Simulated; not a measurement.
# Br2F7ORb2, PBE: a self-consistent calculation at fixed positions

Program: an electronic-structure code (development build), plane waves with its own PAW datasets. The cell is a crystal's, with a point defect. It was generated, and needn't be a real material.

## Input

Lengths are in Å, energies in eV and positions fractional. Keys for the starting density, mixing and convergence are left out.

```yaml
crystal:
  lattice:
    - [-0.044177, 6.184958, 0.0285]
    - [6.164911, -0.044177, 0.007845]
    - [3.053271, 3.044612, -5.566237]
  atoms:
    - { symbol: Br, position: [0.506484, 0.001534, 0.000493] }
    - { symbol: Br, position: [0.000298, 0.516265, 0.996955] }
    - { symbol: F, position: [0.76238, 0.264329, 0.768526] }
    - { symbol: F, position: [0.26897, 0.45789, 0.764926] }
    - { symbol: F, position: [0.469416, 0.965217, 0.764512] }
    - { symbol: F, position: [0.967888, 0.770457, 0.762422] }
    - { symbol: F, position: [0.731833, 0.528203, 0.236866] }
    - { symbol: F, position: [0.231914, 0.733678, 0.23899] }
    - { symbol: F, position: [0.038038, 0.240301, 0.229688] }
    - { symbol: O, position: [0.53457, 0.035428, 0.230968] }
    - { symbol: Rb, position: [0.99792, 0.994553, 0.005707] }
    - { symbol: Rb, position: [0.507217, 0.495297, 0.001063] }
kpoints:
  mp_grid: { grid: [4, 4, 3], shift: [0.0, 0.0, 0.5] }
magnetization:
  spin_polarized: false
scf:
  occupations: { method: fermi_dirac }
  lower_state_search: "off"
hamiltonian:
  pseudopotentials: { kind: paw }
  xc: pbe
basis:
  ecutwfc: 420
```

## Result

- Free energy: -18318.6165 eV per cell, -1526.5514 eV per atom (its zero depends on the PAW datasets)
- Energy extrapolated to zero smearing: -18318.5420 eV per cell
- Valence electrons: 87
- k-points at the start of the run: 26
- Spin: not polarised

Electrons near each atom are the smooth valence density's integral over a sphere (radii in Å: Br 1.40, F 0.96, O 0.95, Rb 1.40). The spheres may overlap, only waves up to 11 Å⁻¹ are summed, and the values aren't ionic charges.

| Atom | Electrons |
|---|---|
| Br 1 | 7.27 |
| Br 2 | 7.04 |
| F 3 | 6.72 |
| F 4 | 6.67 |
| F 5 | 6.71 |
| F 6 | 6.72 |
| F 7 | 6.71 |
| F 8 | 6.69 |
| F 9 | 6.69 |
| O 10 | 5.53 |
| Rb 11 | 7.58 |
| Rb 12 | 7.59 |

Long-wave Fourier components of the smooth valence density, as its integral over the cell times exp(-iG·r), in electrons:

| h k l | d, Å | Re | Im |
|---|---|---|---|
| 0 0 1 | 5.584 | 28.7 | 0.79 |
| 1 0 0 | 5.432 | 0.66 | 0.24 |
| 0 1 0 | 5.403 | -0.96 | 0.07 |
| 0 1 1 | 5.391 | 0.31 | 1.07 |
| 1 0 1 | 5.389 | -0.29 | -0.57 |
| 1 -1 0 | 4.397 | -12.5 | -0.93 |
| 1 1 1 | 4.335 | -14.2 | -0.61 |
| 1 -1 -1 | 3.463 | 2.11 | 0.17 |
| 1 -1 1 | 3.447 | 1.89 | -0.94 |
| 1 1 0 | 3.438 | 2.64 | 0.63 |
| 1 1 2 | 3.410 | 1.40 | 0.70 |
| 1 0 -1 | 3.203 | 0.51 | 1.87 |
| 0 1 -1 | 3.191 | -0.20 | -1.70 |
| 0 1 2 | 3.183 | 0.74 | -0.21 |

This state isn't known to be the ground state.
